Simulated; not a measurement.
# Be2Se, r2SCAN: a self-consistent calculation at fixed positions

Program: an electronic-structure code (development build), plane waves with its own PAW datasets. The cell is a crystal's, with a point defect. It was generated, and needn't be a real material.

## Input

Lengths are in Å, energies in eV and positions fractional. Keys for the starting density, mixing and convergence are left out.

```yaml
crystal:
  lattice:
    - [-2.592662, 5.371696, 2.750405]
    - [2.545378, 0.051471, 2.600178]
    - [2.550806, 2.641898, 0.046043]
  atoms:
    - { symbol: Be, position: [0.982056, 0.994453, 0.007912] }
    - { symbol: Be, position: [0.50956, 0.519626, 0.983261] }
    - { symbol: Se, position: [0.129339, 0.372142, 0.237215] }
kpoints:
  mp_grid: { grid: [3, 6, 6], shift: [0.0, 0.0, 0.0] }
magnetization:
  spin_polarized: false
scf:
  occupations: { method: fermi_dirac, width: 0.0446 }
  lower_state_search: "off"
hamiltonian:
  pseudopotentials: { kind: paw }
  xc: r2scan
basis:
  ecutwfc: 500
```

## Result

- Free energy: -5663.1176 eV per cell, -1887.7059 eV per atom (its zero depends on the PAW datasets)
- Energy extrapolated to zero smearing: -5663.1152 eV per cell
- Valence electrons: 20
- k-points at the start of the run: 56
- Spin: not polarised

Electrons near each atom are the smooth valence density's integral over a sphere (radii in Å: Be 1.31, Se 1.40). The spheres may overlap, only waves up to 11 Å⁻¹ are summed, and the values aren't ionic charges.

| Atom | Electrons |
|---|---|
| Be 1 | 1.61 |
| Be 2 | 1.13 |
| Se 3 | 15.19 |

Long-wave Fourier components of the smooth valence density, as its integral over the cell times exp(-iG·r), in electrons:

| h k l | d, Å | Re | Im |
|---|---|---|---|
| 1 0 0 | 6.149 | 9.91 | -10.2 |
| 1 0 1 | 3.139 | -7.43 | -8.36 |
| 0 1 0 | 3.103 | -7.66 | -7.96 |
| 0 1 1 | 3.100 | -8.56 | 7.10 |
| 2 0 0 | 3.075 | 0.24 | -11.2 |
| 1 1 1 | 3.037 | 0.06 | 11.0 |
| 0 0 1 | 2.970 | 1.63 | -10.8 |
| 1 -1 0 | 2.961 | 1.24 | 10.9 |
| 2 0 1 | 2.649 | -9.53 | -0.27 |
| 1 1 0 | 2.612 | -9.45 | 0.05 |
| 1 -1 -1 | 2.560 | -9.23 | 1.17 |
| 2 1 1 | 2.457 | 6.45 | 6.87 |
| 2 -1 0 | 2.376 | 6.99 | 5.86 |
| 1 0 -1 | 2.369 | 7.18 | 5.61 |

This state isn't known to be the ground state.
